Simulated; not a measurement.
# F6KAgCs2, r2SCAN: a self-consistent calculation at fixed positions

Program: an electronic-structure code (development build), plane waves with its own PAW datasets. The cell is disordered. It was generated, and needn't be a real material.

## Input

Lengths are in Å, energies in eV and positions fractional. Keys for the starting density, mixing and convergence are left out.

```yaml
crystal:
  lattice:
    - [6.064409, -1.238878, -1.583493]
    - [-1.867287, 6.534011, -0.084185]
    - [-0.435674, 0.178829, 5.438569]
  atoms:
    - { symbol: F, position: [0.963928, 0.653601, 0.513041] }
    - { symbol: F, position: [0.223966, 0.118211, 0.273865] }
    - { symbol: F, position: [0.870948, 0.835263, 0.564312] }
    - { symbol: F, position: [0.702284, 0.886719, 0.289633] }
    - { symbol: F, position: [0.781714, 0.155046, 0.287] }
    - { symbol: F, position: [0.917102, 0.024936, 0.146321] }
    - { symbol: K, position: [0.128441, 0.242219, 0.747727] }
    - { symbol: Ag, position: [0.522246, 0.514834, 0.270269] }
    - { symbol: Cs, position: [0.960271, 0.616055, 0.013757] }
    - { symbol: Cs, position: [0.485256, 0.854073, 0.703313] }
kpoints:
  mp_grid: { grid: [4, 3, 4], shift: [0.0, 0.0, 0.5] }
magnetization:
  spin_polarized: false
scf:
  occupations: { method: fermi_dirac, width: 0.136 }
  lower_state_search: "off"
hamiltonian:
  pseudopotentials: { kind: paw }
  xc: r2scan
basis:
  ecutwfc: 500
```

## Result

- Free energy: -25365.4565 eV per cell, -2536.5456 eV per atom (its zero depends on the PAW datasets)
- Energy extrapolated to zero smearing: -25365.3182 eV per cell
- Valence electrons: 88
- k-points at the start of the run: 24
- Spin: not polarised

Electrons near each atom are the smooth valence density's integral over a sphere (radii in Å: F 0.96, K 1.40, Ag 1.40, Cs 1.40). The spheres may overlap, only waves up to 11 Å⁻¹ are summed, and the values aren't ionic charges.

| Atom | Electrons |
|---|---|
| F 1 | 6.74 |
| F 2 | 6.63 |
| F 3 | 6.76 |
| F 4 | 6.72 |
| F 5 | 6.70 |
| F 6 | 6.69 |
| K 7 | 7.84 |
| Ag 8 | 17.89 |
| Cs 9 | 6.71 |
| Cs 10 | 6.71 |

Long-wave Fourier components of the smooth valence density, as the integral over the cell of the density times exp(-iG·r), in electrons:

| h k l | d, Å | Re | Im |
|---|---|---|---|
| 0 1 0 | 6.042 | 2.48 | 8.19 |
| 1 -1 0 | 5.427 | 26.4 | 6.48 |
| 1 0 0 | 5.368 | 5.64 | 13.8 |
| 0 0 1 | 5.115 | -10.7 | -25.3 |
| 1 0 -1 | 4.582 | -12.1 | -16.5 |
| 1 -1 -1 | 4.267 | -5.60 | 20.3 |
| 0 1 -1 | 4.167 | 3.59 | -9.86 |
| 0 1 1 | 3.685 | -4.66 | -6.08 |
| 1 -2 0 | 3.371 | -9.24 | 16.4 |
| 1 -1 1 | 3.344 | -1.30 | -12.2 |
| 1 1 0 | 3.329 | 1.07 | 3.31 |
| 1 1 -1 | 3.242 | 1.98 | 15.5 |
| 1 0 1 | 3.191 | 11.1 | 6.81 |
| 2 -1 -1 | 3.077 | -0.07 | -28.2 |

This state isn't known to be the ground state.
